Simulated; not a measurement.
# Mn3Au3Sb3, PBE: a self-consistent calculation at fixed positions

Program: an electronic-structure code (development build), plane waves with its own PAW datasets. The cell is a slab in vacuum. It was generated, and needn't be a real material.

## Input

Lengths are in Å, energies in eV and positions fractional. Keys for the starting density, mixing and convergence are left out.

```yaml
crystal:
  lattice:
    - [4.460879, 0.0, 0.0]
    - [2.25126, -3.922961, 0.0]
    - [0.0, 0.0, 19.031019]
  atoms:
    - { symbol: Mn, position: [0.719855, 0.82866, 0.150418] }
    - { symbol: Mn, position: [0.990304, 0.191771, 0.350548] }
    - { symbol: Mn, position: [0.194255, 0.586802, 0.562266] }
    - { symbol: Au, position: [0.376253, 0.452892, 0.102974] }
    - { symbol: Au, position: [0.6638, 0.836511, 0.295252] }
    - { symbol: Au, position: [0.876716, 0.21738, 0.500871] }
    - { symbol: Sb, position: [0.099264, 0.053245, 0.051159] }
    - { symbol: Sb, position: [0.304761, 0.481821, 0.250915] }
    - { symbol: Sb, position: [0.509959, 0.895196, 0.454323] }
kpoints:
  mp_grid: { grid: [5, 5, 1], shift: [0.5, 0.0, 0.0] }
magnetization:
  spin_polarized: false
scf:
  occupations: { method: fermi_dirac }
  lower_state_search: "off"
hamiltonian:
  pseudopotentials: { kind: paw }
  xc: pbe
basis:
  ecutwfc: 420
```

## Result

- Free energy: -70588.4457 eV per cell, -7843.1606 eV per atom (its zero depends on the PAW datasets)
- Energy extrapolated to zero smearing: -70587.9330 eV per cell
- Valence electrons: 147
- k-points at the start of the run: 13
- Spin: not polarised

Electrons near each atom are the smooth valence density's integral over a sphere (radii in Å: Mn 1.40, Au 1.40, Sb 1.40). The spheres may overlap, only waves up to 11 Å⁻¹ are summed, and the values aren't ionic charges.

| Atom | Electrons |
|---|---|
| Mn 1 | 14.13 |
| Mn 2 | 14.07 |
| Mn 3 | 13.86 |
| Au 4 | 17.98 |
| Au 5 | 17.98 |
| Au 6 | 17.90 |
| Sb 7 | 13.03 |
| Sb 8 | 13.10 |
| Sb 9 | 13.05 |

Long-wave Fourier components of the smooth valence density, as its integral over the cell times exp(-iG·r), in electrons:

| h k l | d, Å | Re | Im |
|---|---|---|---|
| 0 0 1 | 19.031 | -23.1 | -71.1 |
| 0 0 2 | 9.515 | 18.1 | -18.5 |
| 0 0 3 | 6.344 | -16.5 | -7.84 |
| 0 0 4 | 4.758 | 8.23 | -35.9 |
| 0 1 0 | 3.923 | 4.40 | 1.37 |
| 1 1 0 | 3.887 | 0.00 | 4.54 |
| 1 0 0 | 3.869 | 0.95 | -2.20 |
| 0 1 1 | 3.842 | 1.91 | -1.07 |
| 0 1 -1 | 3.842 | -9.84 | 10.2 |
| 1 1 1 | 3.808 | 3.30 | 26.3 |
| 1 1 -1 | 3.808 | -3.07 | -0.88 |
| 0 0 5 | 3.806 | -38.9 | 2.78 |
| 1 0 1 | 3.792 | -1.74 | -0.17 |
| 1 0 -1 | 3.792 | -17.5 | -21.2 |

This state isn't known to be the ground state.
